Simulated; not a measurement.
# F2Ba2O2Pd, r2SCAN: a self-consistent calculation at fixed positions

Program: an electronic-structure code (development build), plane waves with its own PAW datasets. The cell is strained, with displaced atoms. It was generated, and needn't be a real material.

## Input

Lengths are in Å, energies in eV and positions fractional. Keys for the starting density, mixing and convergence are left out.

```yaml
crystal:
  lattice:
    - [0.008341, 4.110035, -0.018457]
    - [4.19112, 0.008341, -0.011992]
    - [2.120074, 2.090499, -7.103829]
  atoms:
    - { symbol: F, position: [0.715628, 0.226815, 0.499555] }
    - { symbol: F, position: [0.243049, 0.767336, 0.505144] }
    - { symbol: Ba, position: [0.381731, 0.377381, 0.239458] }
    - { symbol: Ba, position: [0.649137, 0.613406, 0.733406] }
    - { symbol: O, position: [0.509403, 0.021711, 0.995769] }
    - { symbol: O, position: [0.01755, 0.51433, 0.973364] }
    - { symbol: Pd, position: [0.983647, 0.963888, 0.009211] }
kpoints:
  mp_grid: { grid: [5, 5, 3], shift: [0.0, 0.5, 0.5] }
magnetization:
  spin_polarized: false
scf:
  occupations: { method: fermi_dirac }
  lower_state_search: "off"
hamiltonian:
  pseudopotentials: { kind: paw }
  xc: r2scan
basis:
  ecutwfc: 500
```

## Result

- Free energy: -21679.2531 eV per cell, -3097.0362 eV per atom (its zero depends on the PAW datasets)
- Energy extrapolated to zero smearing: -21679.2326 eV per cell
- Valence electrons: 64
- k-points at the start of the run: 38
- Spin: not polarised

Electrons near each atom are the smooth valence density's integral over a sphere (radii in Å: F 0.96, Ba 1.40, O 0.95, Pd 1.40). The spheres may overlap, only waves up to 11 Å⁻¹ are summed, and the values aren't ionic charges.

| Atom | Electrons |
|---|---|
| F 1 | 6.72 |
| F 2 | 6.73 |
| Ba 3 | 7.38 |
| Ba 4 | 7.41 |
| O 5 | 5.68 |
| O 6 | 5.67 |
| Pd 7 | 17.44 |

Long-wave Fourier components of the smooth valence density, as the integral over the cell of the density times exp(-iG·r), in electrons:

| h k l | d, Å | Re | Im |
|---|---|---|---|
| 0 0 1 | 7.088 | 13.9 | 0.37 |
| 0 1 1 | 4.025 | 4.83 | 0.51 |
| 0 1 0 | 4.013 | 7.22 | 2.73 |
| 1 0 1 | 3.957 | 7.37 | 1.29 |
| 1 0 0 | 3.938 | 5.63 | 1.69 |
| 0 0 2 | 3.544 | 25.6 | -1.51 |
| 0 1 2 | 3.144 | 19.5 | 0.85 |
| 0 1 -1 | 3.127 | 15.3 | 3.50 |
| 1 0 2 | 3.115 | 15.5 | 1.11 |
| 1 0 -1 | 3.087 | 17.7 | 0.18 |
| 1 1 1 | 2.940 | -1.86 | 2.70 |
| 1 -1 0 | 2.929 | -1.99 | -3.74 |
| 1 1 2 | 2.726 | 12.1 | 3.53 |
| 1 -1 1 | 2.709 | 13.0 | -2.02 |

This state isn't known to be the ground state.
